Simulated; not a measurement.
# Fe2S2, PBE +U: a self-consistent calculation at fixed positions

Program: an electronic-structure code (development build), plane waves with its own PAW datasets. The cell is a known structure type with other elements put in, at an estimated volume. It was generated, and needn't be a real material.

## Input

Lengths are in Å, energies in eV and positions fractional. Keys for the starting density, mixing and convergence are left out.

```yaml
crystal:
  lattice:
    - [5.15650392, 2.57825196, 2.57825196]
    - [2.57825196, 5.15650392, 2.57825196]
    - [2.57825196, 2.57825196, 5.15650392]
  atoms:
    - { symbol: Fe, position: [0.0, 0.0, 0.0], spin: 4.0 }
    - { symbol: Fe, position: [0.5, 0.5, 0.5], spin: 4.0 }
    - { symbol: S, position: [0.25, 0.25, 0.25] }
    - { symbol: S, position: [0.75, 0.75, 0.75] }
kpoints:
  mp_grid: { grid: [6, 6, 6], shift: [0.0, 0.0, 0.0] }
magnetization:
  spin_polarized: true
scf:
  occupations: { method: fermi_dirac }
hamiltonian:
  pseudopotentials: { kind: paw }
  xc: pbe
  hubbard:
    sites: [{ species: Fe, l: d, u_eff: 1.63 }]
    projectors: all-electron-ortho-atomic
basis:
  ecutwfc: 420
```

## Result

- Free energy: -10764.1943 eV per cell, -2691.0486 eV per atom (its zero depends on the PAW datasets)
- Energy extrapolated to zero smearing: -10764.1924 eV per cell
- Valence electrons: 44
- k-points at the start of the run: 112 (the crystal's symmetry wasn't imposed)
- Spin: collinear
- Total spin moment of the cell: about 0.0 μB

Electrons near each atom are the smooth valence density's integral over a sphere (radii in Å: Fe 1.40, S 1.32). The spheres may overlap, only waves up to 11 Å⁻¹ are summed, and the values aren't ionic charges. The spin moments are the program's own, from other spheres that don't overlap.

| Atom | Electrons | Spin moment, μB |
|---|---|---|
| Fe 1 | 15.05 | 3.36 |
| Fe 2 | 15.05 | -3.36 |
| S 3 | 5.40 | 0.00 |
| S 4 | 5.40 | 0.00 |

Long-wave Fourier components of the smooth valence density, as the integral over the cell of the density times exp(-iG·r), in electrons:

| h k l | d, Å | Re | Im |
|---|---|---|---|
| 0 0 1 | 3.110 | 0.08 | 0.00 |
| 1 0 0 | 3.110 | -0.08 | 0.00 |
| 1 0 1 | 2.977 | 17.4 | 0.00 |
| 0 1 1 | 2.977 | 17.3 | 0.00 |
| 1 1 0 | 2.977 | 17.3 | 0.00 |
| 2 2 2 | 2.977 | 17.3 | 0.00 |
| 1 1 2 | 2.578 | 24.5 | 0.00 |
| 1 2 1 | 2.578 | 24.5 | 0.00 |
| 2 1 1 | 2.578 | 24.5 | 0.00 |
| 1 2 2 | 2.366 | -0.11 | 0.00 |
| 2 2 1 | 2.366 | 0.11 | 0.00 |
| 2 2 3 | 1.985 | 0.08 | 0.00 |
| 3 2 2 | 1.985 | -0.08 | 0.00 |
| 0 1 -1 | 1.823 | 16.5 | 0.00 |

This state isn't known to be the ground state.
